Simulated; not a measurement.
# Y2Se6Ag2Ba2, r2SCAN: a self-consistent calculation at fixed positions

Program: an electronic-structure code (development build), plane waves with its own PAW datasets. The cell is strained, with displaced atoms. It was generated, and needn't be a real material.

## Input

Lengths are in Å, energies in eV and positions fractional. Keys for the starting density, mixing and convergence are left out.

```yaml
crystal:
  lattice:
    - [4.310136, -0.089637, 0.126272]
    - [2.303405, -7.369292, -0.030868]
    - [-0.316827, -0.142526, -10.180017]
  atoms:
    - { symbol: "Y", position: [0.979414, 0.005065, 0.000635] }
    - { symbol: "Y", position: [0.962163, 0.025147, 0.494017] }
    - { symbol: Se, position: [0.665561, 0.71718, 0.935869] }
    - { symbol: Se, position: [0.414198, 0.266797, 0.448541] }
    - { symbol: Se, position: [0.355044, 0.284463, 0.046412] }
    - { symbol: Se, position: [0.623335, 0.732756, 0.549731] }
    - { symbol: Ag, position: [0.537046, 0.946019, 0.760764] }
    - { symbol: Ag, position: [0.459824, 0.059092, 0.257121] }
    - { symbol: Se, position: [0.090757, 0.834383, 0.248] }
    - { symbol: Se, position: [0.904555, 0.140196, 0.753765] }
    - { symbol: Ba, position: [0.297605, 0.492727, 0.744086] }
    - { symbol: Ba, position: [0.723807, 0.501589, 0.243778] }
kpoints:
  mp_grid: { grid: [5, 3, 2], shift: [0.5, 0.0, 0.5] }
magnetization:
  spin_polarized: false
scf:
  occupations: { method: fermi_dirac }
  lower_state_search: "off"
hamiltonian:
  pseudopotentials: { kind: paw }
  xc: r2scan
basis:
  ecutwfc: 500
```

## Result

- Free energy: -67745.2407 eV per cell, -5645.4367 eV per atom (its zero depends on the PAW datasets)
- Energy extrapolated to zero smearing: -67745.2407 eV per cell
- Valence electrons: 176
- k-points at the start of the run: 15
- Spin: not polarised

Electrons near each atom are the smooth valence density's integral over a sphere (radii in Å: Y 1.40, Se 1.40, Ag 1.40, Ba 1.40). The spheres may overlap, only waves up to 11 Å⁻¹ are summed, and the values aren't ionic charges.

| Atom | Electrons |
|---|---|
| Y 1 | 8.77 |
| Y 2 | 8.85 |
| Se 3 | 15.17 |
| Se 4 | 15.26 |
| Se 5 | 15.10 |
| Se 6 | 15.08 |
| Ag 7 | 18.28 |
| Ag 8 | 18.18 |
| Se 9 | 15.19 |
| Se 10 | 15.32 |
| Ba 11 | 7.33 |
| Ba 12 | 7.33 |

Long-wave Fourier components of the smooth valence density, as its integral over the cell times exp(-iG·r), in electrons:

| h k l | d, Å | Re | Im |
|---|---|---|---|
| 0 0 1 | 10.163 | 0.67 | 1.05 |
| 0 1 0 | 7.317 | 43.1 | -1.07 |
| 0 1 1 | 6.021 | -8.44 | 2.47 |
| 0 1 -1 | 5.859 | 4.39 | -0.40 |
| 0 0 2 | 5.082 | -13.3 | 6.11 |
| 0 1 2 | 4.231 | -25.0 | 0.94 |
| 1 1 0 | 4.175 | -21.4 | 6.52 |
| 0 1 -2 | 4.119 | -24.7 | -7.71 |
| 1 0 0 | 4.080 | -31.4 | 6.15 |
| 1 1 -1 | 3.933 | -19.5 | 0.59 |
| 1 0 -1 | 3.876 | 29.0 | -0.92 |
| 1 1 1 | 3.794 | 11.9 | -1.35 |
| 1 0 1 | 3.703 | -17.4 | -2.37 |
| 0 2 0 | 3.659 | -11.6 | -3.98 |

This state isn't known to be the ground state.
